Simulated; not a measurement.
# GaCu3N, a composed functional: a self-consistent calculation at fixed positions

Program: an electronic-structure code (development build), plane waves with its own PAW datasets. The cell is a known structure type with other elements put in, then strained and with its atoms displaced. It was generated, and needn't be a real material.

## Input

Lengths are in Å, energies in eV and positions fractional. Keys for the starting density, mixing and convergence are left out.

```yaml
crystal:
  lattice:
    - [3.783689, 0.020394, -0.012396]
    - [0.020394, 3.80712, 0.035111]
    - [-0.012396, 0.035111, 3.931948]
  atoms:
    - { symbol: Ga, position: [0.958501, 0.993029, 0.065291] }
    - { symbol: Cu, position: [0.954579, 0.534187, 0.530776], spin: 1.0 }
    - { symbol: Cu, position: [0.481071, 0.957525, 0.492669], spin: 1.0 }
    - { symbol: Cu, position: [0.537337, 0.465617, 0.001927], spin: 1.0 }
    - { symbol: "N", position: [0.518167, 0.513973, 0.471721] }
kpoints:
  mp_grid: { grid: [3, 3, 3], shift: [0, 0, 0] }
magnetization:
  spin_polarized: true
scf:
  occupations: { method: fermi_dirac }
  lower_state_search: full
hamiltonian:
  pseudopotentials: { kind: paw }
  xc: { preset: r2scan0, exx: 0.277 }
basis:
  ecutwfc: 500
```

## Result

The hybrid ran on the mesh above. Its free energy and density were then corrected to a 5×5×5 mesh, by adding the change that an r2SCAN run showed between the two meshes.

- Free energy: -24056.5289 eV per cell, -4811.3058 eV per atom (its zero depends on the PAW datasets)
- Valence electrons: 75
- Spin: collinear, with every site's spin moment under 0.01 μB

Electrons near each atom are the smooth valence density's integral over a sphere (radii in Å: Ga 1.40, Cu 1.40, N 1.02). The spheres may overlap, only waves up to 11 Å⁻¹ are summed, and the values aren't ionic charges.

| Atom | Electrons |
|---|---|
| Ga 1 | 12.13 |
| Cu 2 | 19.58 |
| Cu 3 | 19.52 |
| Cu 4 | 19.17 |
| N 5 | 5.36 |

Long-wave Fourier components of the smooth valence density, as its integral over the cell times exp(-iG·r), in electrons:

| h k l | d, Å | Re | Im |
|---|---|---|---|
| 0 0 1 | 3.931 | -10.2 | -2.66 |
| 0 1 0 | 3.807 | -9.53 | 4.98 |
| 1 0 0 | 3.784 | -10.1 | 9.37 |
| 0 1 1 | 2.760 | -3.02 | -15.6 |
| 1 0 -1 | 2.735 | -2.36 | 2.08 |
| 1 0 1 | 2.717 | -2.09 | 3.37 |
| 0 1 -1 | 2.710 | -2.56 | -3.63 |
| 1 1 0 | 2.698 | -1.63 | -4.56 |
| 1 -1 0 | 2.669 | -1.98 | -8.90 |
| 1 1 1 | 2.233 | 41.0 | 2.54 |
| 1 -1 -1 | 2.226 | 36.5 | 5.16 |
| 1 1 -1 | 2.216 | 39.2 | 13.1 |
| 1 -1 1 | 2.191 | 39.7 | -4.82 |
| 0 0 2 | 1.966 | 39.6 | -7.80 |

This state isn't known to be the ground state.
